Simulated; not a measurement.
# V3In6, r2SCANh: a self-consistent calculation at fixed positions

Program: an electronic-structure code (development build), plane waves with its own PAW datasets. The cell is a known structure type with other elements put in, then strained and with its atoms displaced. It was generated, and needn't be a real material.

## Input

Lengths are in Å, energies in eV and positions fractional. Keys for the starting density, mixing and convergence are left out.

```yaml
crystal:
  lattice:
    - [5.358801, -0.054816, -0.114849]
    - [-2.726873, 4.635553, 0.076888]
    - [-0.159981, 0.031306, 7.319375]
  atoms:
    - { symbol: V, position: [0.476464, 0.471112, 0.150021] }
    - { symbol: V, position: [0.016742, 0.498485, 0.812671] }
    - { symbol: V, position: [0.456797, 0.947562, 0.485735] }
    - { symbol: In, position: [0.820015, 0.16614, 0.140827] }
    - { symbol: In, position: [0.719751, 0.866909, 0.820458] }
    - { symbol: In, position: [0.83346, 0.718506, 0.466964] }
    - { symbol: In, position: [0.18503, 0.843795, 0.21795] }
    - { symbol: In, position: [0.316383, 0.139114, 0.845557] }
    - { symbol: In, position: [0.205035, 0.330837, 0.415062] }
kpoints:
  mp_grid: { grid: [2, 2, 2], shift: [0, 0, 0] }
magnetization:
  spin_polarized: false
scf:
  occupations: { method: fermi_dirac }
hamiltonian:
  pseudopotentials: { kind: paw }
  xc: r2scanh
basis:
  ecutwfc: 500
```

## Result

The hybrid ran on the mesh above. Its free energy and density were then corrected to a 4×4×3 mesh, by adding the change that an r2SCAN run showed between the two meshes.

- Free energy: -42411.6488 eV per cell, -4712.4054 eV per atom (its zero depends on the PAW datasets)
- Valence electrons: 117
- k-points at the start of the run: 8
- Spin: not polarised

Electrons near each atom are the smooth valence density's integral over a sphere (radii in Å: V 1.40, In 1.40). The spheres may overlap, only waves up to 11 Å⁻¹ are summed, and the values aren't ionic charges.

| Atom | Electrons |
|---|---|
| V 1 | 12.08 |
| V 2 | 11.69 |
| V 3 | 12.07 |
| In 4 | 11.65 |
| In 5 | 11.61 |
| In 6 | 11.72 |
| In 7 | 11.89 |
| In 8 | 11.56 |
| In 9 | 11.82 |

Long-wave Fourier components of the smooth valence density, as its integral over the cell times exp(-iG·r), in electrons:

| h k l | d, Å | Re | Im |
|---|---|---|---|
| 0 0 1 | 7.314 | -0.45 | -8.34 |
| 1 -1 0 | 4.671 | 3.56 | 0.81 |
| 0 1 0 | 4.607 | 6.06 | 1.93 |
| 1 0 0 | 4.589 | -0.03 | -5.92 |
| 1 -1 -1 | 4.013 | 0.55 | 5.19 |
| 1 0 -1 | 3.947 | 7.52 | -0.21 |
| 0 1 1 | 3.912 | -5.39 | -8.28 |
| 0 1 -1 | 3.885 | -0.75 | -13.2 |
| 1 -1 1 | 3.864 | -0.90 | -1.68 |
| 1 0 1 | 3.831 | -5.25 | 8.01 |
| 0 0 2 | 3.657 | -6.57 | 13.6 |
| 1 -1 -2 | 2.939 | 1.75 | -2.98 |
| 1 0 -2 | 2.907 | -15.8 | -3.08 |
| 0 1 2 | 2.875 | 1.36 | 3.32 |

This state isn't known to be the ground state.
